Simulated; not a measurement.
# Hg2Bi4S8, a composed functional: a self-consistent calculation at fixed positions

Program: an electronic-structure code (development build), plane waves with its own PAW datasets. The cell is disordered. It was generated, and needn't be a real material.

## Input

Lengths are in Å, energies in eV and positions fractional. Keys for the starting density, mixing and convergence are left out.

```yaml
crystal:
  lattice:
    - [6.918362, 0.118476, -0.919595]
    - [0.941317, 6.615326, 0.293214]
    - [0.764798, 0.421336, 8.841014]
  atoms:
    - { symbol: Hg, position: [0.009995, 0.70772, 0.737834] }
    - { symbol: Hg, position: [0.531513, 0.76407, 0.581157] }
    - { symbol: Bi, position: [0.90456, 0.497174, 0.42499] }
    - { symbol: Bi, position: [0.397814, 0.344287, 0.765575] }
    - { symbol: Bi, position: [0.444818, 0.359462, 0.377262] }
    - { symbol: Bi, position: [0.049712, 0.092141, 0.221498] }
    - { symbol: S, position: [0.163749, 0.076495, 0.572285] }
    - { symbol: S, position: [0.460293, 0.111508, 0.094464] }
    - { symbol: S, position: [0.798967, 0.91061, 0.982771] }
    - { symbol: S, position: [0.97945, 0.260152, 0.861678] }
    - { symbol: S, position: [0.205571, 0.529828, 0.066683] }
    - { symbol: S, position: [0.76071, 0.112451, 0.622647] }
    - { symbol: S, position: [0.683241, 0.518507, 0.992874] }
    - { symbol: S, position: [0.368363, 0.834795, 0.887988] }
kpoints:
  mp_grid: { grid: [3, 3, 2], shift: [0.0, 0.0, 0.0] }
magnetization:
  spin_polarized: false
scf:
  occupations: { method: fermi_dirac }
  lower_state_search: "off"
hamiltonian:
  pseudopotentials: { kind: paw }
  xc:
    exchange: { pbe: { weight: 1.0, kappa: 1.177, mu: 0.2684 } }
    correlation: pbesol
basis:
  ecutwfc: 420
```

## Result

- Free energy: -85213.4102 eV per cell, -6086.6722 eV per atom (its zero depends on the PAW datasets)
- Energy extrapolated to zero smearing: -85213.2143 eV per cell
- Valence electrons: 148
- k-points at the start of the run: 10
- Spin: not polarised

Electrons near each atom are the smooth valence density's integral over a sphere (radii in Å: Hg 1.40, Bi 1.40, S 1.32). The spheres may overlap, only waves up to 11 Å⁻¹ are summed, and the values aren't ionic charges.

| Atom | Electrons |
|---|---|
| Hg 1 | 18.43 |
| Hg 2 | 18.45 |
| Bi 3 | 12.60 |
| Bi 4 | 12.50 |
| Bi 5 | 12.58 |
| Bi 6 | 12.52 |
| S 7 | 5.04 |
| S 8 | 4.94 |
| S 9 | 4.91 |
| S 10 | 4.92 |
| S 11 | 4.94 |
| S 12 | 5.01 |
| S 13 | 4.88 |
| S 14 | 4.93 |

Long-wave Fourier components of the smooth valence density, as its integral over the cell times exp(-iG·r), in electrons:

| h k l | d, Å | Re | Im |
|---|---|---|---|
| 0 0 1 | 8.820 | -16.7 | 21.8 |
| 1 0 0 | 6.888 | 1.28 | -5.37 |
| 0 1 0 | 6.572 | -11.7 | 2.19 |
| 1 0 -1 | 5.598 | 8.63 | -2.13 |
| 0 1 1 | 5.574 | -16.0 | -9.62 |
| 1 0 1 | 5.274 | 8.99 | -9.06 |
| 1 1 0 | 5.175 | -6.24 | 3.45 |
| 0 1 -1 | 5.011 | 34.0 | -2.26 |
| 1 1 1 | 4.546 | -8.85 | 5.49 |
| 1 -1 0 | 4.422 | 14.4 | -5.86 |
| 0 0 2 | 4.410 | -6.16 | -3.28 |
| 1 1 -1 | 4.386 | 20.8 | 17.0 |
| 1 -1 -1 | 4.147 | -1.96 | 6.30 |
| 0 1 2 | 3.865 | 13.8 | -13.8 |

This state isn't known to be the ground state.
